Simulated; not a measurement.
# LaBi, a composed functional: a self-consistent calculation at fixed positions

Program: an electronic-structure code (development build), plane waves with its own PAW datasets. The cell matches entry 9008657 of the Crystallography Open Database, at 0.993 times its volume per atom.

## Input

Lengths are in Å, energies in eV and positions fractional. Keys for the starting density, mixing and convergence are left out.

```yaml
crystal:
  lattice:
    - [0.0, 3.275171, 3.275171]
    - [3.275171, 0.0, 3.275171]
    - [3.275171, 3.275171, 0.0]
  atoms:
    - { symbol: La, position: [0.0, 0.0, 0.0] }
    - { symbol: Bi, position: [0.5, 0.5, 0.5] }
kpoints:
  mp_grid: { grid: [3, 3, 3], shift: [0, 0, 0] }
magnetization:
  spin_polarized: false
scf:
  occupations: { method: fermi_dirac }
hamiltonian:
  pseudopotentials: { kind: paw }
  xc:
    exchange: hjs_pbesol
    correlation: pbesol
    exx: { coeff: 0.252, omega: 0.226 }
basis:
  ecutwfc: 420
```

## Result

The hybrid ran on the mesh above. Its free energy and density were then corrected to a 5×5×5 mesh, by adding the change that a PBEsol run showed between the two meshes.

- Free energy: -18477.8139 eV per cell, -9238.9070 eV per atom (its zero depends on the PAW datasets)
- Valence electrons: 26
- k-points at the start of the run: 4
- Spin: not polarised

Electrons near each atom are the smooth valence density's integral over a sphere (radii in Å: La 1.40, Bi 1.40). The spheres may overlap, only waves up to 11 Å⁻¹ are summed, and the values aren't ionic charges.

| Atom | Electrons |
|---|---|
| La 1 | 8.11 |
| Bi 2 | 13.08 |

Long-wave Fourier components of the smooth valence density, as its integral over the cell times exp(-iG·r), in electrons:

| h k l | d, Å | Re | Im |
|---|---|---|---|
| 0 0 1 | 3.782 | -4.41 | 0.00 |
| 0 1 0 | 3.782 | -4.41 | 0.00 |
| 1 0 0 | 3.782 | -4.41 | 0.00 |
| 1 1 1 | 3.782 | -4.41 | 0.00 |
| 0 1 1 | 3.275 | 13.2 | 0.00 |
| 1 0 1 | 3.275 | 13.2 | 0.00 |
| 1 1 0 | 3.275 | 13.2 | 0.00 |
| 0 1 -1 | 2.316 | 7.84 | 0.00 |
| 1 0 -1 | 2.316 | 7.84 | 0.00 |
| 1 1 2 | 2.316 | 7.84 | 0.00 |
| 1 2 1 | 2.316 | 7.84 | 0.00 |
| 1 -1 0 | 2.316 | 7.84 | 0.00 |
| 2 1 1 | 2.316 | 7.84 | 0.00 |
| 1 1 -1 | 1.975 | -2.78 | 0.00 |

This state isn't known to be the ground state.
